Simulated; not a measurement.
# Sb4Hf2, PBE: a self-consistent calculation at fixed positions

Program: an electronic-structure code (development build), plane waves with its own PAW datasets. The cell is a known structure type with other elements put in, then strained and with its atoms displaced. It was generated, and needn't be a real material.

## Input

Lengths are in Å, energies in eV and positions fractional. Keys for the starting density, mixing and convergence are left out.

```yaml
crystal:
  lattice:
    - [4.106464, -0.006316, 0.017748]
    - [-0.006316, 4.256216, -0.175963]
    - [0.038897, -0.385647, 8.915895]
  atoms:
    - { symbol: Sb, position: [0.500893, 0.506737, 0.998016] }
    - { symbol: Sb, position: [0.993244, 0.998583, 0.00051] }
    - { symbol: Hf, position: [0.996773, 0.500951, 0.736494] }
    - { symbol: Hf, position: [0.506173, 0.985259, 0.258409] }
    - { symbol: Sb, position: [0.000781, 0.512597, 0.379987] }
    - { symbol: Sb, position: [0.479585, 0.022745, 0.616625] }
kpoints:
  mp_grid: { grid: [5, 4, 2], shift: [0.0, 0.5, 0.0] }
magnetization:
  spin_polarized: false
scf:
  occupations: { method: fermi_dirac }
  lower_state_search: "off"
hamiltonian:
  pseudopotentials: { kind: paw }
  xc: pbe
basis:
  ecutwfc: 420
```

## Result

- Free energy: -57382.3677 eV per cell, -9563.7279 eV per atom (its zero depends on the PAW datasets)
- Energy extrapolated to zero smearing: -57382.3271 eV per cell
- Valence electrons: 112
- k-points at the start of the run: 20
- Spin: not polarised

Electrons near each atom are the smooth valence density's integral over a sphere (radii in Å: Sb 1.40, Hf 1.40). The spheres may overlap, only waves up to 11 Å⁻¹ are summed, and the values aren't ionic charges.

| Atom | Electrons |
|---|---|
| Sb 1 | 13.23 |
| Sb 2 | 13.23 |
| Hf 3 | 23.77 |
| Hf 4 | 23.78 |
| Sb 5 | 13.08 |
| Sb 6 | 13.10 |

Long-wave Fourier components of the smooth valence density, as its integral over the cell times exp(-iG·r), in electrons:

| h k l | d, Å | Re | Im |
|---|---|---|---|
| 0 0 1 | 8.892 | 3.89 | -0.15 |
| 0 0 2 | 4.446 | -17.0 | -1.09 |
| 0 1 0 | 4.245 | -0.15 | 1.92 |
| 1 0 0 | 4.106 | 0.09 | 0.27 |
| 0 1 -1 | 3.963 | -2.81 | 26.7 |
| 1 0 1 | 3.740 | 0.68 | 26.3 |
| 1 0 -1 | 3.716 | -1.78 | -23.3 |
| 0 1 1 | 3.711 | 3.81 | -24.1 |
| 0 1 -2 | 3.208 | 2.57 | 12.5 |
| 1 0 2 | 3.029 | -1.35 | 12.1 |
| 1 0 -2 | 3.004 | 0.88 | -13.4 |
| 0 0 3 | 2.964 | 35.2 | 0.92 |
| 1 -1 0 | 2.955 | -33.7 | -0.54 |
| 0 1 2 | 2.948 | -1.81 | -14.3 |

This state isn't known to be the ground state.
